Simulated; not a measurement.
# N4B4As2, PBE with spin-orbit coupling: a self-consistent calculation at fixed positions

Program: an electronic-structure code (development build), plane waves with its own PAW datasets. The cell is a known structure type with other elements put in, at an estimated volume. It was generated, and needn't be a real material.

## Input

Lengths are in Å, energies in eV and positions fractional. Keys for the starting density, mixing and convergence are left out.

```yaml
crystal:
  lattice:
    - [5.075706, 0.0, 0.0]
    - [0.0, 5.075706, 0.0]
    - [0.0, 0.0, 3.401624]
  atoms:
    - { symbol: "N", position: [0.1626, 0.6626, 0.5] }
    - { symbol: "N", position: [0.3374, 0.1626, 0.5] }
    - { symbol: "N", position: [0.8374, 0.3374, 0.5] }
    - { symbol: "N", position: [0.6626, 0.8374, 0.5] }
    - { symbol: B, position: [0.3622, 0.8622, 0.5] }
    - { symbol: B, position: [0.1378, 0.3622, 0.5] }
    - { symbol: B, position: [0.6378, 0.1378, 0.5] }
    - { symbol: B, position: [0.8622, 0.6378, 0.5] }
    - { symbol: As, position: [0.0, 0.0, 0.0] }
    - { symbol: As, position: [0.5, 0.5, 0.0] }
kpoints:
  mp_grid: { grid: [4, 4, 5], shift: [0.5, 0.5, 0.5] }
magnetization:
  noncollinear: true
  spin_orbit: true
scf:
  occupations: { method: fermi_dirac }
hamiltonian:
  pseudopotentials: { kind: paw_fr }
  xc: pbe
basis:
  ecutwfc: 420
```

## Result

- Free energy: -11867.0859 eV per cell, -1186.7086 eV per atom (its zero depends on the PAW datasets)
- Energy extrapolated to zero smearing: -11867.0484 eV per cell
- Valence electrons: 62
- k-points at the start of the run: 9
- Spin: spinor wavefunctions, with every site's spin moment under 0.01 μB

Electrons near each atom are the smooth valence density's integral over a sphere (radii in Å: N 1.02, B 1.15, As 1.40). The spheres may overlap, only waves up to 11 Å⁻¹ are summed, and the values aren't ionic charges.

| Atom | Electrons |
|---|---|
| N 1 | 5.39 |
| N 2 | 5.39 |
| N 3 | 5.39 |
| N 4 | 5.39 |
| B 5 | 4.26 |
| B 6 | 4.26 |
| B 7 | 4.26 |
| B 8 | 4.26 |
| As 9 | 13.99 |
| As 10 | 13.99 |

Long-wave Fourier components of the smooth valence density, as its integral over the cell times exp(-iG·r), in electrons:

| h k l | d, Å | Re | Im |
|---|---|---|---|
| 1 1 0 | 3.589 | 15.3 | 0.00 |
| 1 -1 0 | 3.589 | 15.3 | 0.00 |
| 0 0 1 | 3.402 | 0.95 | 0.00 |
| 0 2 0 | 2.538 | 11.7 | 0.00 |
| 2 0 0 | 2.538 | 11.7 | 0.00 |
| 1 1 1 | 2.469 | 21.9 | 0.00 |
| 1 1 -1 | 2.469 | 21.9 | 0.00 |
| 1 -1 1 | 2.469 | 21.9 | 0.00 |
| 1 -1 -1 | 2.469 | 21.9 | 0.00 |
| 1 2 0 | 2.270 | -5.59 | 0.00 |
| 1 -2 0 | 2.270 | 5.59 | 0.00 |
| 2 1 0 | 2.270 | 5.59 | 0.00 |
| 2 -1 0 | 2.270 | -5.59 | 0.00 |
| 0 2 1 | 2.034 | 18.9 | 0.00 |

This state isn't known to be the ground state.
